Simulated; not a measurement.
# MnCrAu2, PBEsol with spin-orbit coupling: a self-consistent calculation at fixed positions

Program: an electronic-structure code (development build), plane waves with its own PAW datasets. The cell is a known structure type with other elements put in, then strained and with its atoms displaced. It was generated, and needn't be a real material.

## Input

Lengths are in Å, energies in eV and positions fractional. Keys for the starting density, mixing and convergence are left out.

```yaml
crystal:
  lattice:
    - [0.083877, 3.260557, 3.100563]
    - [3.088791, 0.102994, 3.081447]
    - [3.079112, 3.231761, 0.112673]
  atoms:
    - { symbol: Mn, position: [0.497903, 0.525931, 0.526799], spin: 4.5, spin_axis: [0.68958, 0.72377, 0.02523] }
    - { symbol: Cr, position: [0.949751, 0.971446, 0.017528], spin: 3, spin_axis: [0.68958, 0.72377, 0.02523] }
    - { symbol: Au, position: [0.227053, 0.255528, 0.221419] }
    - { symbol: Au, position: [0.793285, 0.740992, 0.680666] }
kpoints:
  mp_grid: { grid: [5, 5, 5], shift: [0.5, 0.5, 0.5] }
magnetization:
  noncollinear: true
  spin_orbit: true
scf:
  occupations: { method: cold, width: 0.0272 }
hamiltonian:
  pseudopotentials: { kind: paw_fr }
  xc: pbesol
basis:
  ecutwfc: 420
```

## Result

- Free energy: -33304.4248 eV per cell, -8326.1062 eV per atom (its zero depends on the PAW datasets)
- Energy extrapolated to zero smearing: -33304.4247 eV per cell
- Valence electrons: 67
- k-points at the start of the run: 125
- Spin: spinor wavefunctions
- Total spin moment of the cell: about (-0.2, -0.3, -0.1) μB

Electrons near each atom are the smooth valence density's integral over a sphere (radii in Å: Mn 1.40, Cr 1.40, Au 1.40). The spheres may overlap, only waves up to 11 Å⁻¹ are summed, and the values aren't ionic charges. The spin moments are the program's own, under a smooth weight round each atom that overlaps its neighbours', so an atom can show some of a neighbour's spin and they needn't add up to the total.

| Atom | Electrons | Spin moment (x, y, z), μB |
|---|---|---|
| Mn 1 | 14.67 | -2.30, -2.26, 0.12 |
| Cr 2 | 13.57 | 1.97, 1.89, -0.22 |
| Au 3 | 18.18 | -0.01, -0.01, -0.01 |
| Au 4 | 18.17 | 0.01, 0.01, -0.01 |

Long-wave Fourier components of the smooth valence density, as its integral over the cell times exp(-iG·r), in electrons:

| h k l | d, Å | Re | Im |
|---|---|---|---|
| 1 1 1 | 3.680 | -2.10 | 7.40 |
| 1 0 0 | 3.548 | 3.96 | 2.72 |
| 0 1 0 | 3.525 | -2.23 | 3.69 |
| 0 0 1 | 3.505 | -4.12 | -0.26 |
| 1 0 1 | 3.192 | -3.62 | -5.63 |
| 0 1 1 | 3.040 | -2.76 | -10.1 |
| 1 1 0 | 3.032 | -4.61 | 4.20 |
| 2 1 1 | 2.245 | 29.6 | 5.37 |
| 1 1 2 | 2.227 | 28.3 | 6.91 |
| 1 2 1 | 2.180 | 28.7 | 4.30 |
| 1 -1 0 | 2.177 | 30.6 | 1.25 |
| 0 1 -1 | 2.154 | 29.9 | -2.51 |
| 1 0 -1 | 2.115 | 27.6 | -0.92 |
| 2 1 2 | 1.948 | 0.19 | 7.68 |

This state isn't known to be the ground state.
